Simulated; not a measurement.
# Se4Ce2Rb2, r2SCAN: a self-consistent calculation at fixed positions

Program: an electronic-structure code (development build), plane waves with its own PAW datasets. The cell is strained, with displaced atoms. It was generated, and needn't be a real material.

## Input

Lengths are in Å, energies in eV and positions fractional. Keys for the starting density, mixing and convergence are left out.

```yaml
crystal:
  lattice:
    - [6.49753, 3.885162, 0.018149]
    - [-2.03172, 3.652854, 0.000747]
    - [2.181482, 1.305629, 8.15169]
  atoms:
    - { symbol: Se, position: [0.294104, 0.574523, 0.717105] }
    - { symbol: Se, position: [0.792949, 0.076191, 0.7267] }
    - { symbol: Se, position: [0.279181, 0.96841, 0.324012] }
    - { symbol: Se, position: [0.791012, 0.448588, 0.290117] }
    - { symbol: Ce, position: [0.998148, 0.510851, 0.502532] }
    - { symbol: Ce, position: [0.518691, 0.044971, 0.535847] }
    - { symbol: Rb, position: [0.987439, 0.963524, 0.030836] }
    - { symbol: Rb, position: [0.467472, 0.485097, 0.023756] }
kpoints:
  mp_grid: { grid: [3, 4, 3], shift: [0.5, 0.5, 0.0] }
magnetization:
  spin_polarized: false
scf:
  occupations: { method: fermi_dirac, width: 0.0107 }
  lower_state_search: standard
hamiltonian:
  pseudopotentials: { kind: paw }
  xc: r2scan
basis:
  ecutwfc: 500
```

## Result

- Free energy: -41661.7367 eV per cell, -5207.7171 eV per atom (its zero depends on the PAW datasets)
- Energy extrapolated to zero smearing: -41661.7307 eV per cell
- Valence electrons: 106
- k-points at the start of the run: 18
- Spin: not polarised

Electrons near each atom are the smooth valence density's integral over a sphere (radii in Å: Se 1.40, Ce 1.40, Rb 1.40). The spheres may overlap, only waves up to 11 Å⁻¹ are summed, and the values aren't ionic charges.

| Atom | Electrons |
|---|---|
| Se 1 | 15.17 |
| Se 2 | 15.15 |
| Se 3 | 15.14 |
| Se 4 | 15.17 |
| Ce 5 | 9.28 |
| Ce 6 | 9.26 |
| Rb 7 | 7.50 |
| Rb 8 | 7.48 |

Long-wave Fourier components of the smooth valence density, as its integral over the cell times exp(-iG·r), in electrons:

| h k l | d, Å | Re | Im |
|---|---|---|---|
| 0 0 1 | 8.146 | -20.7 | 1.38 |
| 1 0 0 | 7.218 | 1.19 | 0.12 |
| 1 0 1 | 6.447 | 0.61 | -1.88 |
| 1 0 -1 | 4.742 | -0.02 | 4.85 |
| 0 1 0 | 4.178 | -0.05 | -2.41 |
| 1 0 2 | 4.114 | 2.10 | -1.33 |
| 0 0 2 | 4.073 | -19.9 | 0.73 |
| 2 0 1 | 3.741 | 7.61 | -2.03 |
| 0 1 1 | 3.718 | -2.55 | 3.11 |
| 0 1 -1 | 3.717 | -0.70 | -0.04 |
| 1 1 0 | 3.663 | 16.2 | -0.82 |
| 2 0 0 | 3.609 | -21.5 | 24.8 |
| 1 -1 0 | 3.570 | -17.6 | 0.71 |
| 1 1 1 | 3.550 | -22.7 | 18.2 |

This state isn't known to be the ground state.
